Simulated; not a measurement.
# O8V2Lu2, PBE: a self-consistent calculation at fixed positions

Program: an electronic-structure code (development build), plane waves with its own PAW datasets. The cell is a known structure type with other elements put in, then strained and with its atoms displaced. It was generated, and needn't be a real material.

## Input

Lengths are in Å, energies in eV and positions fractional. Keys for the starting density, mixing and convergence are left out.

```yaml
crystal:
  lattice:
    - [5.217073, 0.015008, -0.014319]
    - [0.015535, 5.476331, 0.017811]
    - [-0.547559, 0.014993, 5.004731]
  atoms:
    - { symbol: O, position: [0.103398, 0.091763, 0.249096] }
    - { symbol: O, position: [0.394836, 0.088106, 0.744476] }
    - { symbol: O, position: [0.900466, 0.910859, 0.748771] }
    - { symbol: O, position: [0.604026, 0.911947, 0.252135] }
    - { symbol: O, position: [0.494393, 0.434741, 0.280754] }
    - { symbol: O, position: [0.995614, 0.429711, 0.732771] }
    - { symbol: O, position: [0.498606, 0.573896, 0.724521] }
    - { symbol: O, position: [0.014618, 0.567106, 0.280199] }
    - { symbol: V, position: [0.24676, 0.307797, 0.003131] }
    - { symbol: V, position: [0.746723, 0.69982, 0.00401] }
    - { symbol: Lu, position: [0.24735, 0.76877, 0.497622] }
    - { symbol: Lu, position: [0.743688, 0.234487, 0.499725] }
kpoints:
  mp_grid: { grid: [4, 4, 4], shift: [0.0, 0.5, 0.5] }
magnetization:
  spin_polarized: false
scf:
  occupations: { method: gaussian, width: 0.0294 }
  lower_state_search: "off"
hamiltonian:
  pseudopotentials: { kind: paw }
  xc: pbe
basis:
  ecutwfc: 420
```

## Result

- Free energy: -39837.5976 eV per cell, -3319.7998 eV per atom (its zero depends on the PAW datasets)
- Energy extrapolated to zero smearing: -39837.5976 eV per cell
- Valence electrons: 124
- k-points at the start of the run: 32
- Spin: not polarised

Electrons near each atom are the smooth valence density's integral over a sphere (radii in Å: O 0.95, V 1.40, Lu 1.40). The spheres may overlap, only waves up to 11 Å⁻¹ are summed, and the values aren't ionic charges.

| Atom | Electrons |
|---|---|
| O 1 | 5.60 |
| O 2 | 5.58 |
| O 3 | 5.58 |
| O 4 | 5.60 |
| O 5 | 5.75 |
| O 6 | 5.72 |
| O 7 | 5.73 |
| O 8 | 5.74 |
| V 9 | 12.60 |
| V 10 | 12.49 |
| Lu 11 | 23.53 |
| Lu 12 | 23.39 |

Long-wave Fourier components of the smooth valence density, as its integral over the cell times exp(-iG·r), in electrons:

| h k l | d, Å | Re | Im |
|---|---|---|---|
| 0 1 0 | 5.476 | -3.81 | 0.22 |
| 1 0 0 | 5.184 | -0.39 | -0.77 |
| 0 0 1 | 5.003 | -25.2 | -0.71 |
| 1 0 -1 | 3.819 | 1.69 | 0.03 |
| 1 1 0 | 3.777 | 14.3 | 0.79 |
| 1 -1 0 | 3.753 | -14.3 | 0.09 |
| 0 1 1 | 3.706 | -7.28 | 0.32 |
| 0 1 -1 | 3.682 | -7.54 | -0.18 |
| 1 0 1 | 3.415 | 0.14 | 0.27 |
| 1 -1 -1 | 3.133 | 49.9 | 2.33 |
| 1 1 -1 | 3.132 | -51.5 | -0.98 |
| 1 1 1 | 2.909 | -47.9 | -0.76 |
| 1 -1 1 | 2.886 | 49.0 | 2.02 |
| 0 2 0 | 2.738 | -25.6 | 0.97 |

This state isn't known to be the ground state.
